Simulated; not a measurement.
# CdCl2, a composed functional: a self-consistent calculation at fixed positions

Program: an electronic-structure code (development build), plane waves with its own PAW datasets. The cell matches entry 1011332 of the Crystallography Open Database, at 1.047 times its volume per atom.

## Input

Lengths are in Å, energies in eV and positions fractional. Keys for the starting density, mixing and convergence are left out.

```yaml
crystal:
  lattice:
    - [1.210257, -3.721479, 0.0]
    - [0.0, 2.05753, -3.32877]
    - [6.3268, 0.0, 0.0]
  atoms:
    - { symbol: Cd, position: [0.0, 0.0, 0.0] }
    - { symbol: Cl, position: [0.5, 0.75, 0.75] }
    - { symbol: Cl, position: [0.5, 0.25, 0.25] }
kpoints:
  mp_grid: { grid: [6, 5, 3], shift: [0.0, 0.0, 0.0] }
magnetization:
  spin_polarized: false
scf:
  occupations: { method: fermi_dirac }
  lower_state_search: "off"
hamiltonian:
  pseudopotentials: { kind: paw }
  xc: { exchange: { pbe: 0.69, b88: 0.31 }, correlation: lda }
basis:
  ecutwfc: 420
```

## Result

- Free energy: -10516.0379 eV per cell, -3505.3460 eV per atom (its zero depends on the PAW datasets)
- Energy extrapolated to zero smearing: -10516.0379 eV per cell
- Valence electrons: 34
- k-points at the start of the run: 46
- Spin: not polarised

Electrons near each atom are the smooth valence density's integral over a sphere (radii in Å: Cd 1.40, Cl 1.28). The spheres may overlap, only waves up to 11 Å⁻¹ are summed, and the values aren't ionic charges.

| Atom | Electrons |
|---|---|
| Cd 1 | 18.52 |
| Cl 2 | 6.22 |
| Cl 3 | 6.22 |

Long-wave Fourier components of the smooth valence density, as its integral over the cell times exp(-iG·r), in electrons:

| h k l | d, Å | Re | Im |
|---|---|---|---|
| 0 0 1 | 5.910 | 17.6 | 0.00 |
| 1 0 1 | 3.329 | 14.3 | 0.00 |
| 1 -1 0 | 3.329 | 14.3 | 0.00 |
| 0 1 0 | 3.329 | 14.3 | 0.00 |
| 1 0 0 | 3.166 | 6.28 | 0.00 |
| 1 -1 1 | 3.166 | 6.28 | 0.00 |
| 0 1 1 | 3.166 | 6.28 | 0.00 |
| 0 0 2 | 2.955 | 6.46 | 0.00 |
| 1 0 2 | 2.692 | 18.4 | 0.00 |
| 1 -1 -1 | 2.692 | 18.4 | 0.00 |
| 0 1 -1 | 2.692 | 18.4 | 0.00 |
| 1 0 -1 | 2.450 | 11.4 | 0.00 |
| 1 -1 2 | 2.450 | 11.4 | 0.00 |
| 0 1 2 | 2.450 | 11.4 | 0.00 |

This state isn't known to be the ground state.
